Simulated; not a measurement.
# GaMn3N, r2SCAN: a self-consistent calculation at fixed positions

Program: an electronic-structure code (development build), plane waves with its own PAW datasets. The cell is disordered. It was generated, and needn't be a real material.

## Input

Lengths are in Å, energies in eV and positions fractional. Keys for the starting density, mixing and convergence are left out.

```yaml
crystal:
  lattice:
    - [4.504793, -0.080869, 0.128115]
    - [0.017826, 3.631087, 0.102002]
    - [-0.26935, 0.172284, 3.880356]
  atoms:
    - { symbol: Ga, position: [0.405493, 0.358464, 0.795988] }
    - { symbol: Mn, position: [0.277544, 0.825311, 0.162783] }
    - { symbol: Mn, position: [0.720376, 0.942819, 0.549441] }
    - { symbol: Mn, position: [0.903529, 0.326981, 0.036385] }
    - { symbol: "N", position: [0.045618, 0.553646, 0.559309] }
kpoints:
  mp_grid: { grid: [4, 5, 5], shift: [0.0, 0.0, 0.0] }
magnetization:
  spin_polarized: false
scf:
  occupations: { method: tetrahedron }
  lower_state_search: "off"
hamiltonian:
  pseudopotentials: { kind: paw }
  xc: r2scan
basis:
  ecutwfc: 500
```

## Result

- Free energy: -15881.6737 eV per cell, -3176.3347 eV per atom (its zero depends on the PAW datasets)
- Valence electrons: 63
- k-points at the start of the run: 51
- Spin: not polarised

Electrons near each atom are the smooth valence density's integral over a sphere (radii in Å: Ga 1.40, Mn 1.40, N 1.02). The spheres may overlap, only waves up to 11 Å⁻¹ are summed, and the values aren't ionic charges.

| Atom | Electrons |
|---|---|
| Ga 1 | 12.75 |
| Mn 2 | 14.64 |
| Mn 3 | 14.61 |
| Mn 4 | 14.76 |
| N 5 | 4.81 |

Long-wave Fourier components of the smooth valence density, as the integral over the cell of the density times exp(-iG·r), in electrons:

| h k l | d, Å | Re | Im |
|---|---|---|---|
| 1 0 0 | 4.503 | 0.81 | -0.12 |
| 0 0 1 | 3.880 | 5.80 | 2.08 |
| 0 1 0 | 3.623 | 0.89 | -2.42 |
| 1 0 -1 | 3.001 | 9.43 | -2.79 |
| 1 0 1 | 2.882 | -1.16 | -16.5 |
| 1 -1 0 | 2.836 | -11.5 | 8.88 |
| 1 1 0 | 2.810 | 2.20 | 3.20 |
| 0 1 1 | 2.748 | 0.80 | -16.4 |
| 0 1 -1 | 2.558 | -19.3 | -3.63 |
| 1 -1 -1 | 2.384 | -7.06 | -21.7 |
| 1 1 1 | 2.309 | -5.51 | -24.5 |
| 2 0 0 | 2.252 | -7.80 | 13.2 |
| 1 1 -1 | 2.244 | 26.7 | -9.26 |
| 1 -1 1 | 2.205 | -9.70 | 9.00 |

This state isn't known to be the ground state. Spin polarisation was switched off, and a magnetic state may lie much lower.
